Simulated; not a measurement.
# Pt3Y3Sn3, a composed functional: a self-consistent calculation at fixed positions

Program: an electronic-structure code (development build), plane waves with its own PAW datasets. The cell is a known structure type with other elements put in, then strained and with its atoms displaced. It was generated, and needn't be a real material.

## Input

Lengths are in Å, energies in eV and positions fractional. Keys for the starting density, mixing and convergence are left out.

```yaml
crystal:
  lattice:
    - [7.699251, 0.06453, 0.085331]
    - [-3.79374, 6.635918, -0.039325]
    - [0.042728, 0.001931, 3.88513]
  atoms:
    - { symbol: Pt, position: [0.331485, 0.667936, 0.997065] }
    - { symbol: Pt, position: [0.672222, 0.341433, 0.012927] }
    - { symbol: "Y", position: [0.570125, 0.988864, 0.523248] }
    - { symbol: "Y", position: [0.42329, 0.419106, 0.494606] }
    - { symbol: "Y", position: [0.008312, 0.582841, 0.485093] }
    - { symbol: Pt, position: [0.995478, 0.999417, 0.512894] }
    - { symbol: Sn, position: [0.234571, 0.993911, 0.992793] }
    - { symbol: Sn, position: [0.758064, 0.75927, 0.004351] }
    - { symbol: Sn, position: [0.010385, 0.258399, 0.00173] }
kpoints:
  mp_grid: { grid: [3, 3, 5], shift: [0.5, 0.0, 0.5] }
magnetization:
  spin_polarized: false
scf:
  occupations: { method: fermi_dirac }
  lower_state_search: "off"
hamiltonian:
  pseudopotentials: { kind: paw }
  xc: { exchange: r2scan, correlation: pbesol }
basis:
  ecutwfc: 500
```

## Result

- Free energy: -67403.8496 eV per cell, -7489.3166 eV per atom (its zero depends on the PAW datasets)
- Energy extrapolated to zero smearing: -67403.8057 eV per cell
- Valence electrons: 129
- k-points at the start of the run: 23
- Spin: not polarised

Electrons near each atom are the smooth valence density's integral over a sphere (radii in Å: Pt 1.40, Y 1.40, Sn 1.40). The spheres may overlap, only waves up to 11 Å⁻¹ are summed, and the values aren't ionic charges.

| Atom | Electrons |
|---|---|
| Pt 1 | 17.10 |
| Pt 2 | 17.03 |
| Y 3 | 8.81 |
| Y 4 | 8.81 |
| Y 5 | 8.84 |
| Pt 6 | 17.24 |
| Sn 7 | 12.39 |
| Sn 8 | 12.39 |
| Sn 9 | 12.38 |

Long-wave Fourier components of the smooth valence density, as its integral over the cell times exp(-iG·r), in electrons:

| h k l | d, Å | Re | Im |
|---|---|---|---|
| 1 0 0 | 6.715 | 7.46 | -0.93 |
| 0 1 0 | 6.668 | 4.92 | 1.75 |
| 1 -1 0 | 6.618 | 6.06 | 0.32 |
| 0 0 1 | 3.884 | 22.9 | 0.42 |
| 1 1 0 | 3.877 | 21.9 | -7.49 |
| 2 -1 0 | 3.849 | 22.9 | 7.90 |
| 1 -2 0 | 3.822 | 23.0 | -5.84 |
| 1 0 1 | 3.391 | -7.56 | -0.14 |
| 1 -1 1 | 3.378 | -11.4 | 0.21 |
| 2 0 0 | 3.358 | 3.08 | -1.30 |
| 0 1 1 | 3.357 | -11.9 | 3.55 |
| 0 1 -1 | 3.355 | -10.3 | -3.11 |
| 1 0 -1 | 3.334 | -9.88 | -0.33 |
| 0 2 0 | 3.334 | 3.82 | 4.15 |

This state isn't known to be the ground state.
